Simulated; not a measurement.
# S2CuSc, a composed functional: a self-consistent calculation at fixed positions

Program: an electronic-structure code (development build), plane waves with its own PAW datasets. The cell is a slab in vacuum. It was generated, and needn't be a real material.

## Input

Lengths are in Å, energies in eV and positions fractional. Keys for the starting density, mixing and convergence are left out.

```yaml
crystal:
  lattice:
    - [5.884529, 0.0, 0.0]
    - [0.224147, 3.708945, 0.0]
    - [0.0, 0.0, 19.2880381]
  atoms:
    - { symbol: S, position: [0.792848, 0.077423, 0.55931236] }
    - { symbol: S, position: [0.228404, 0.572012, 0.50601035] }
    - { symbol: Cu, position: [0.428419, 0.030418, 0.55483984] }
    - { symbol: Sc, position: [0.970183, 0.080278, 0.44068764] }
kpoints:
  mp_grid: { grid: [3, 5, 1], shift: [0.0, 0.5, 0.0] }
magnetization:
  spin_polarized: false
scf:
  occupations: { method: fermi_dirac }
  lower_state_search: "off"
hamiltonian:
  pseudopotentials: { kind: paw }
  xc:
    exchange: { pbe: { weight: 1.0, kappa: 0.902, mu: 0.123 } }
    correlation: pbesol
efield:
  axis: 3
  dipole_correction: true
  amplitude: 0.172
basis:
  ecutwfc: 420
```

## Result

- Free energy: -10470.3594 eV per cell, -2617.5898 eV per atom (its zero depends on the PAW datasets)
- Energy extrapolated to zero smearing: -10470.2926 eV per cell
- Valence electrons: 42
- k-points at the start of the run: 8
- Spin: not polarised

Electrons near each atom are the smooth valence density's integral over a sphere (radii in Å: S 1.32, Cu 1.40, Sc 1.40). The spheres may overlap, only waves up to 11 Å⁻¹ are summed, and the values aren't ionic charges.

| Atom | Electrons |
|---|---|
| S 1 | 5.20 |
| S 2 | 5.24 |
| Cu 3 | 18.47 |
| Sc 4 | 9.35 |

Long-wave Fourier components of the smooth valence density, as its integral over the cell times exp(-iG·r), in electrons:

| h k l | d, Å | Re | Im |
|---|---|---|---|
| 0 0 1 | 19.288 | -39.2 | 4.86 |
| 0 0 2 | 9.644 | 31.4 | -9.08 |
| 0 0 3 | 6.429 | -20.6 | 12.0 |
| 1 0 0 | 5.874 | -4.90 | -5.99 |
| 1 0 1 | 5.619 | 6.28 | -1.93 |
| 1 0 -1 | 5.619 | 3.18 | 13.8 |
| 1 0 2 | 5.017 | -7.16 | 8.65 |
| 1 0 -2 | 5.017 | -1.17 | -20.2 |
| 0 0 4 | 4.822 | 8.95 | -13.2 |
| 1 0 3 | 4.337 | 7.32 | -13.4 |
| 1 0 -3 | 4.337 | -1.11 | 23.9 |
| 0 0 5 | 3.858 | 1.66 | 12.6 |
| 1 0 4 | 3.727 | -6.59 | 15.8 |
| 1 0 -4 | 3.727 | 3.52 | -24.4 |

This state isn't known to be the ground state.
